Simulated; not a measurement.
# Os8As16Sb, PBE: a self-consistent calculation at fixed positions

Program: an electronic-structure code (development build), plane waves with its own PAW datasets. The cell is a crystal's, with a point defect. It was generated, and needn't be a real material.

## Input

Lengths are in Å, energies in eV and positions fractional. Keys for the starting density, mixing and convergence are left out.

```yaml
crystal:
  lattice:
    - [11.085001, -0.004522, -0.002337]
    - [-0.002586, 6.283676, -0.006322]
    - [-0.001301, -0.006154, 6.13527]
  atoms:
    - { symbol: Os, position: [0.00039, 0.002493, 0.999184], spin: 2.0 }
    - { symbol: Os, position: [0.999274, 0.997899, 0.505897], spin: 2.0 }
    - { symbol: Os, position: [0.505679, 0.995192, 0.992224], spin: 2.0 }
    - { symbol: Os, position: [0.507492, 0.007418, 0.507186], spin: 2.0 }
    - { symbol: Os, position: [0.251391, 0.501215, 0.24199], spin: 2.0 }
    - { symbol: Os, position: [0.250173, 0.503977, 0.751216], spin: 2.0 }
    - { symbol: Os, position: [0.744216, 0.502501, 0.256015], spin: 2.0 }
    - { symbol: Os, position: [0.750951, 0.497314, 0.752887], spin: 2.0 }
    - { symbol: As, position: [0.082657, 0.350267, 0.00509] }
    - { symbol: As, position: [0.081315, 0.367139, 0.504778] }
    - { symbol: As, position: [0.586782, 0.362951, 0.003656] }
    - { symbol: As, position: [0.58561, 0.363249, 0.493369] }
    - { symbol: As, position: [0.412743, 0.635901, 0.989007] }
    - { symbol: As, position: [0.408785, 0.633976, 0.496959] }
    - { symbol: As, position: [0.916014, 0.640703, 0.001063] }
    - { symbol: As, position: [0.908705, 0.630404, 0.501288] }
    - { symbol: As, position: [0.334874, 0.138155, 0.262392] }
    - { symbol: As, position: [0.335597, 0.124557, 0.751291] }
    - { symbol: As, position: [0.83154, 0.133007, 0.247069] }
    - { symbol: As, position: [0.834063, 0.120988, 0.748767] }
    - { symbol: As, position: [0.162266, 0.866759, 0.251288] }
    - { symbol: As, position: [0.169849, 0.869274, 0.745433] }
    - { symbol: As, position: [0.663604, 0.868752, 0.252093] }
    - { symbol: As, position: [0.663316, 0.873377, 0.742098] }
    - { symbol: Sb, position: [0.956283, 0.387971, 0.751227] }
kpoints:
  mp_grid: { grid: [2, 3, 3], shift: [0.0, 0.5, 0.5] }
magnetization:
  spin_polarized: true
scf:
  occupations: { method: cold, width: 0.1543 }
hamiltonian:
  pseudopotentials: { kind: paw }
  xc: pbe
basis:
  ecutwfc: 420
```

## Result

- Free energy: -175245.8725 eV per cell, -7009.8349 eV per atom (its zero depends on the PAW datasets)
- Energy extrapolated to zero smearing: -175245.8677 eV per cell
- Valence electrons: 383
- k-points at the start of the run: 10
- Spin: collinear, with every site's spin moment under 0.01 μB

Electrons near each atom are the smooth valence density's integral over a sphere (radii in Å: Os 1.40, As 1.40, Sb 1.40). The spheres may overlap, only waves up to 11 Å⁻¹ are summed, and the values aren't ionic charges.

| Atom | Electrons |
|---|---|
| Os 1 | 15.14 |
| Os 2 | 15.05 |
| Os 3 | 15.01 |
| Os 4 | 15.07 |
| Os 5 | 14.98 |
| Os 6 | 15.02 |
| Os 7 | 15.04 |
| Os 8 | 15.25 |
| As 9 | 14.90 |
| As 10 | 14.92 |
| As 11 | 14.28 |
| As 12 | 14.33 |
| As 13 | 14.29 |
| As 14 | 14.23 |
| As 15 | 14.63 |
| As 16 | 14.73 |
| As 17 | 14.17 |
| As 18 | 14.25 |
| As 19 | 14.24 |
| As 20 | 14.84 |
| As 21 | 14.24 |
| As 22 | 14.29 |
| As 23 | 14.33 |
| As 24 | 14.38 |
| Sb 25 | 15.12 |

Long-wave Fourier components of the smooth valence density, as the integral over the cell of the density times exp(-iG·r), in electrons:

| h k l | d, Å | Re | Im |
|---|---|---|---|
| 1 0 0 | 11.085 | 12.8 | 5.52 |
| 0 1 0 | 6.284 | -6.26 | -8.67 |
| 0 0 1 | 6.135 | -1.49 | 14.5 |
| 2 0 0 | 5.543 | 8.69 | 4.70 |
| 1 -1 0 | 5.468 | -11.8 | 6.49 |
| 1 1 0 | 5.465 | -5.43 | -8.74 |
| 1 0 -1 | 5.369 | 3.10 | -12.4 |
| 1 0 1 | 5.367 | -1.20 | 10.7 |
| 0 1 -1 | 4.394 | -5.58 | 5.06 |
| 0 1 1 | 4.385 | 5.41 | -5.11 |
| 2 -1 0 | 4.158 | 25.9 | 0.98 |
| 2 1 0 | 4.155 | 26.7 | -15.8 |
| 2 0 -1 | 4.114 | 10.2 | -10.7 |
| 2 0 1 | 4.112 | -6.78 | 9.92 |

This state isn't known to be the ground state.
